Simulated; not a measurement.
# Cu2P2S2, PBE: a self-consistent calculation at fixed positions

Program: an electronic-structure code (development build), plane waves with its own PAW datasets. The cell is a known structure type with other elements put in, at an estimated volume. It was generated, and needn't be a real material.

## Input

Lengths are in Å, energies in eV and positions fractional. Keys for the starting density, mixing and convergence are left out.

```yaml
crystal:
  lattice:
    - [0.0, 0.0, 4.66697531]
    - [3.39577999, 0.0, 0.0]
    - [1.6978905, 5.86705476, -2.33348765]
  atoms:
    - { symbol: Cu, position: [0.6232, 0.8768, 0.2464], spin: 1, spin_axis: [0.83688, -0.53519, -0.11492] }
    - { symbol: Cu, position: [0.3768, 0.1232, 0.7536], spin: 1, spin_axis: [-0.49123, 0.43276, -0.75592] }
    - { symbol: P, position: [0.235, 0.5, 0.0] }
    - { symbol: P, position: [0.765, 0.5, 0.0] }
    - { symbol: S, position: [0.212, 0.788, 0.424] }
    - { symbol: S, position: [0.788, 0.212, 0.576] }
kpoints:
  mp_grid: { grid: [4, 6, 3], shift: [0.0, 0.0, 0.0] }
magnetization:
  noncollinear: true
  spin_orbit: false
scf:
  occupations: { method: fermi_dirac }
hamiltonian:
  pseudopotentials: { kind: paw }
  xc: pbe
basis:
  ecutwfc: 420
```

## Result

- Free energy: -16563.4382 eV per cell, -2760.5730 eV per atom (its zero depends on the PAW datasets)
- Energy extrapolated to zero smearing: -16563.3747 eV per cell
- Valence electrons: 60
- k-points at the start of the run: 38
- Spin: spinor wavefunctions, with every site's spin moment under 0.01 μB

Electrons near each atom are the smooth valence density's integral over a sphere (radii in Å: Cu 1.40, P 1.39, S 1.32). The spheres may overlap, only waves up to 11 Å⁻¹ are summed, and the values aren't ionic charges.

| Atom | Electrons |
|---|---|
| Cu 1 | 18.57 |
| Cu 2 | 18.57 |
| P 3 | 4.54 |
| P 4 | 4.54 |
| S 5 | 5.14 |
| S 6 | 5.14 |

Long-wave Fourier components of the smooth valence density, as its integral over the cell times exp(-iG·r), in electrons:

| h k l | d, Å | Re | Im |
|---|---|---|---|
| 0 0 1 | 5.867 | -0.23 | 0.00 |
| 1 0 0 | 4.337 | -21.1 | 0.00 |
| 1 0 -1 | 4.337 | -21.1 | 0.00 |
| 0 1 0 | 3.262 | 18.8 | 0.00 |
| 0 1 1 | 3.262 | 18.9 | 0.00 |
| 1 0 1 | 2.998 | 16.7 | 0.00 |
| 1 0 -2 | 2.998 | 16.7 | 0.00 |
| 0 0 2 | 2.933 | -22.7 | 0.00 |
| 1 1 0 | 2.746 | -23.7 | 0.00 |
| 1 -1 -1 | 2.746 | -23.7 | 0.00 |
| 0 1 2 | 2.564 | -22.9 | 0.00 |
| 0 1 -1 | 2.564 | -22.9 | 0.00 |
| 1 1 1 | 2.487 | -3.83 | 0.00 |
| 1 1 -1 | 2.487 | -3.83 | 0.00 |

This state isn't known to be the ground state.
